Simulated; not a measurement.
# As2Ni2Na2, r2SCAN with spin-orbit coupling: a self-consistent calculation at fixed positions

Program: an electronic-structure code (development build), plane waves with its own PAW datasets. The cell is a known structure type with other elements put in, then strained and with its atoms displaced. It was generated, and needn't be a real material.

## Input

Lengths are in Å, energies in eV and positions fractional. Keys for the starting density, mixing and convergence are left out.

```yaml
crystal:
  lattice:
    - [4.034817, -0.015005, -0.004332]
    - [-0.015005, 4.038632, -0.024]
    - [-0.007288, -0.040382, 6.800117]
  atoms:
    - { symbol: As, position: [0.986185, 0.52175, 0.204233] }
    - { symbol: As, position: [0.488582, 0.997133, 0.783339] }
    - { symbol: Ni, position: [0.988774, 0.00517, 0.00517], spin: 2, spin_axis: [-0.00107, -0.00594, 0.99998] }
    - { symbol: Ni, position: [0.505233, 0.511454, 0.998617], spin: 2, spin_axis: [-0.00107, -0.00594, 0.99998] }
    - { symbol: Na, position: [0.029061, 0.524287, 0.628099] }
    - { symbol: Na, position: [0.538648, 0.998928, 0.361909] }
kpoints:
  mp_grid: { grid: [5, 5, 3], shift: [0.0, 0.0, 0.5] }
magnetization:
  noncollinear: true
  spin_orbit: true
scf:
  occupations: { method: fermi_dirac, width: 0.0412 }
hamiltonian:
  pseudopotentials: { kind: paw_fr }
  xc: r2scan
basis:
  ecutwfc: 500
```

## Result

- Free energy: -24389.8306 eV per cell, -4064.9718 eV per atom (its zero depends on the PAW datasets)
- Energy extrapolated to zero smearing: -24389.8200 eV per cell
- Valence electrons: 84
- k-points at the start of the run: 75
- Spin: spinor wavefunctions
- Total spin moment of the cell: about (0.0, 0.0, 1.9) μB

Electrons near each atom are the smooth valence density's integral over a sphere (radii in Å: As 1.40, Ni 1.38, Na 1.40). The spheres may overlap, only waves up to 11 Å⁻¹ are summed, and the values aren't ionic charges. The spin moments are the program's own, under a smooth weight round each atom that overlaps its neighbours', so an atom can show some of a neighbour's spin and they needn't add up to the total.

| Atom | Electrons | Spin moment (x, y, z), μB |
|---|---|---|
| As 1 | 14.22 | 0.00, 0.00, 0.09 |
| As 2 | 14.15 | 0.00, 0.00, 0.10 |
| Ni 3 | 17.52 | 0.00, 0.00, 0.72 |
| Ni 4 | 17.52 | 0.00, 0.00, 0.72 |
| Na 5 | 8.32 | 0.00, 0.00, 0.02 |
| Na 6 | 8.33 | 0.00, 0.00, 0.02 |

Long-wave Fourier components of the smooth valence density, as its integral over the cell times exp(-iG·r), in electrons:

| h k l | d, Å | Re | Im |
|---|---|---|---|
| 0 0 1 | 6.800 | 29.5 | -0.48 |
| 0 1 0 | 4.038 | 0.23 | 3.62 |
| 1 0 0 | 4.035 | 0.05 | 2.20 |
| 0 1 -1 | 3.490 | -1.00 | -10.0 |
| 1 0 -1 | 3.473 | -3.53 | 13.1 |
| 1 0 1 | 3.466 | 4.35 | -10.3 |
| 0 1 1 | 3.454 | -0.02 | 10.5 |
| 0 0 2 | 3.400 | 8.04 | -2.28 |
| 1 -1 0 | 2.865 | -5.63 | 1.00 |
| 1 1 0 | 2.844 | -5.45 | 2.39 |
| 1 -1 1 | 2.647 | 28.9 | -0.58 |
| 1 -1 -1 | 2.634 | 29.6 | 0.55 |
| 1 1 -1 | 2.633 | 28.0 | -3.21 |
| 0 1 -2 | 2.616 | -2.99 | -20.5 |

This state isn't known to be the ground state.
